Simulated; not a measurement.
# MnSe, a composed functional: a self-consistent calculation at fixed positions

Program: an electronic-structure code (development build), plane waves with its own PAW datasets. The cell is a known structure type with other elements put in, at an estimated volume. It was generated, and needn't be a real material.

## Input

Lengths are in Å, energies in eV and positions fractional. Keys for the starting density, mixing and convergence are left out.

```yaml
crystal:
  lattice:
    - [0.0, 2.694795, 2.694795]
    - [2.694795, 0.0, 2.694795]
    - [2.694795, 2.694795, 0.0]
  atoms:
    - { symbol: Mn, position: [0.0, 0.0, 0.0], spin: 4.5 }
    - { symbol: Se, position: [0.5, 0.5, 0.5] }
kpoints:
  mp_grid: { grid: [4, 4, 4], shift: [0, 0, 0] }
magnetization:
  spin_polarized: true
scf:
  occupations: { method: fermi_dirac }
hamiltonian:
  pseudopotentials: { kind: paw }
  xc: { exchange: pbe, correlation: pbe, exx: { coeff: 0.148 } }
basis:
  ecutwfc: 420
```

## Result

The hybrid ran on the mesh above. Its free energy and density were then corrected to a 6×6×6 mesh, by adding the change that a PBE run showed between the two meshes.

- Free energy: -9369.6484 eV per cell, -4684.8242 eV per atom (its zero depends on the PAW datasets)
- Valence electrons: 31
- k-points at the start of the run: 8
- Spin: collinear
- Total spin moment of the cell: about 5.0 μB

Electrons near each atom are the smooth valence density's integral over a sphere (radii in Å: Mn 1.40, Se 1.40). The spheres may overlap, only waves up to 11 Å⁻¹ are summed, and the values aren't ionic charges. The spin moments are the program's own, from other spheres that don't overlap.

| Atom | Electrons | Spin moment, μB |
|---|---|---|
| Mn 1 | 13.92 | 4.46 |
| Se 2 | 15.24 | 0.14 |

Long-wave Fourier components of the smooth valence density, as its integral over the cell times exp(-iG·r), in electrons:

| h k l | d, Å | Re | Im |
|---|---|---|---|
| 0 0 1 | 3.112 | -0.69 | 0.00 |
| 0 1 0 | 3.112 | -0.69 | 0.00 |
| 1 0 0 | 3.112 | -0.69 | 0.00 |
| 1 1 1 | 3.112 | -0.69 | 0.00 |
| 0 1 1 | 2.695 | 19.8 | 0.00 |
| 1 0 1 | 2.695 | 19.8 | 0.00 |
| 1 1 0 | 2.695 | 19.8 | 0.00 |
| 0 1 -1 | 1.905 | 14.6 | 0.00 |
| 1 0 -1 | 1.905 | 14.6 | 0.00 |
| 1 1 2 | 1.905 | 14.6 | 0.00 |
| 1 2 1 | 1.905 | 14.6 | 0.00 |
| 1 -1 0 | 1.905 | 14.6 | 0.00 |
| 2 1 1 | 1.905 | 14.6 | 0.00 |
| 0 1 2 | 1.625 | -0.17 | 0.00 |

This state isn't known to be the ground state.
